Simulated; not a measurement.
# Cd2Mg2, PBE with spin-orbit coupling: a self-consistent calculation at fixed positions

Program: an electronic-structure code (development build), plane waves with its own PAW datasets. The cell is strained, with displaced atoms. It was generated, and needn't be a real material.

## Input

Lengths are in Å, energies in eV and positions fractional. Keys for the starting density, mixing and convergence are left out.

```yaml
crystal:
  lattice:
    - [5.229044, 0.153146, 0.037478]
    - [0.098743, 3.200207, 0.002168]
    - [0.039514, 0.003545, 5.371383]
  atoms:
    - { symbol: Cd, position: [0.271134, 0.05142, 0.184961] }
    - { symbol: Cd, position: [0.776046, 0.998908, 0.820794] }
    - { symbol: Mg, position: [0.234991, 0.473406, 0.695503] }
    - { symbol: Mg, position: [0.76398, 0.480653, 0.320469] }
kpoints:
  mp_grid: { grid: [4, 6, 4], shift: [0.0, 0.0, 0.0] }
magnetization:
  noncollinear: true
  spin_orbit: true
scf:
  occupations: { method: cold, width: 0.0141 }
hamiltonian:
  pseudopotentials: { kind: paw_fr }
  xc: pbe
basis:
  ecutwfc: 420
```

## Result

- Free energy: -20362.2685 eV per cell, -5090.5671 eV per atom (its zero depends on the PAW datasets)
- Energy extrapolated to zero smearing: -20362.2685 eV per cell
- Valence electrons: 60
- k-points at the start of the run: 52
- Spin: spinor wavefunctions, with every site's spin moment under 0.01 μB

Electrons near each atom are the smooth valence density's integral over a sphere (radii in Å: Cd 1.40, Mg 1.40). The spheres may overlap, only waves up to 11 Å⁻¹ are summed, and the values aren't ionic charges.

| Atom | Electrons |
|---|---|
| Cd 1 | 18.74 |
| Cd 2 | 18.75 |
| Mg 3 | 8.86 |
| Mg 4 | 8.84 |

Long-wave Fourier components of the smooth valence density, as its integral over the cell times exp(-iG·r), in electrons:

| h k l | d, Å | Re | Im |
|---|---|---|---|
| 0 0 1 | 5.371 | 7.79 | 0.07 |
| 1 0 0 | 5.221 | 2.10 | -0.08 |
| 1 0 1 | 3.771 | -13.6 | 3.96 |
| 1 0 -1 | 3.717 | 13.0 | -4.43 |
| 0 1 0 | 3.196 | 13.0 | -6.45 |
| 1 1 0 | 2.802 | -5.18 | 0.92 |
| 0 1 1 | 2.747 | 11.8 | -0.62 |
| 0 1 -1 | 2.746 | 18.7 | -1.02 |
| 0 0 2 | 2.686 | -25.7 | 1.54 |
| 1 -1 0 | 2.656 | 3.51 | 0.17 |
| 2 0 0 | 2.611 | -36.1 | 6.97 |
| 1 1 1 | 2.493 | -32.4 | 6.01 |
| 1 1 -1 | 2.476 | 30.7 | -3.06 |
| 1 0 2 | 2.402 | -26.5 | 4.08 |

This state isn't known to be the ground state.
